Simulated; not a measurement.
# Ag2Hg2F2S6, PBE: a self-consistent calculation at fixed positions

Program: an electronic-structure code (development build), plane waves with its own PAW datasets. The cell is a known structure type with other elements put in, at an estimated volume. It was generated, and needn't be a real material.

## Input

Lengths are in Å, energies in eV and positions fractional. Keys for the starting density, mixing and convergence are left out.

```yaml
crystal:
  lattice:
    - [-7.526836, 0.0, 0.0]
    - [-1.37466, -5.492779, 2.926598]
    - [-1.37466, 5.492779, 2.926598]
  atoms:
    - { symbol: Ag, position: [0.75, 0.9779, 0.0221] }
    - { symbol: Ag, position: [0.25, 0.0221, 0.9779] }
    - { symbol: Hg, position: [0.2109, 0.7083, 0.3415] }
    - { symbol: Hg, position: [0.7109, 0.3415, 0.7083] }
    - { symbol: F, position: [0.7126, 0.6672, 0.3718] }
    - { symbol: F, position: [0.2126, 0.3718, 0.6672] }
    - { symbol: S, position: [0.5786, 0.4229, 0.4407] }
    - { symbol: S, position: [0.0786, 0.4407, 0.4229] }
    - { symbol: S, position: [0.0172, 0.1856, 0.7538] }
    - { symbol: S, position: [0.5172, 0.7538, 0.1856] }
    - { symbol: S, position: [0.5631, 0.0225, 0.7669] }
    - { symbol: S, position: [0.0631, 0.7669, 0.0225] }
kpoints:
  mp_grid: { grid: [3, 4, 4], shift: [0.0, 0.5, 0.5] }
magnetization:
  spin_polarized: false
scf:
  occupations: { method: cold, width: 0.0245 }
  lower_state_search: "off"
hamiltonian:
  pseudopotentials: { kind: paw }
  xc: pbe
basis:
  ecutwfc: 420
```

## Result

- Free energy: -49827.8187 eV per cell, -4152.3182 eV per atom (its zero depends on the PAW datasets)
- Energy extrapolated to zero smearing: -49827.8187 eV per cell
- Valence electrons: 128
- k-points at the start of the run: 16
- Spin: not polarised

Electrons near each atom are the smooth valence density's integral over a sphere (radii in Å: Ag 1.40, Hg 1.40, F 0.96, S 1.32). The spheres may overlap, only waves up to 11 Å⁻¹ are summed, and the values aren't ionic charges.

| Atom | Electrons |
|---|---|
| Ag 1 | 18.03 |
| Ag 2 | 18.03 |
| Hg 3 | 18.68 |
| Hg 4 | 18.68 |
| F 5 | 6.54 |
| F 6 | 6.54 |
| S 7 | 5.11 |
| S 8 | 5.11 |
| S 9 | 5.13 |
| S 10 | 5.13 |
| S 11 | 5.14 |
| S 12 | 5.14 |

Long-wave Fourier components of the smooth valence density, as its integral over the cell times exp(-iG·r), in electrons:

| h k l | d, Å | Re | Im |
|---|---|---|---|
| 0 1 -1 | 5.493 | 5.77 | 0.00 |
| 0 0 1 | 5.166 | 9.87 | 3.50 |
| 0 1 0 | 5.166 | 9.87 | 3.50 |
| 1 0 1 | 5.151 | -14.8 | 0.45 |
| 1 1 0 | 5.151 | 14.8 | -0.45 |
| 1 1 -1 | 4.276 | -17.0 | 0.23 |
| 1 -1 1 | 4.276 | 17.0 | -0.23 |
| 1 0 -1 | 3.528 | 13.5 | 3.38 |
| 1 -1 0 | 3.528 | -13.5 | -3.38 |
| 2 0 1 | 3.513 | -9.93 | 8.75 |
| 2 1 0 | 3.513 | -9.93 | 8.75 |
| 2 0 0 | 3.406 | -47.9 | -28.7 |
| 0 1 -2 | 3.104 | 46.6 | 10.2 |
| 0 2 -1 | 3.104 | 46.6 | -10.2 |

This state isn't known to be the ground state.
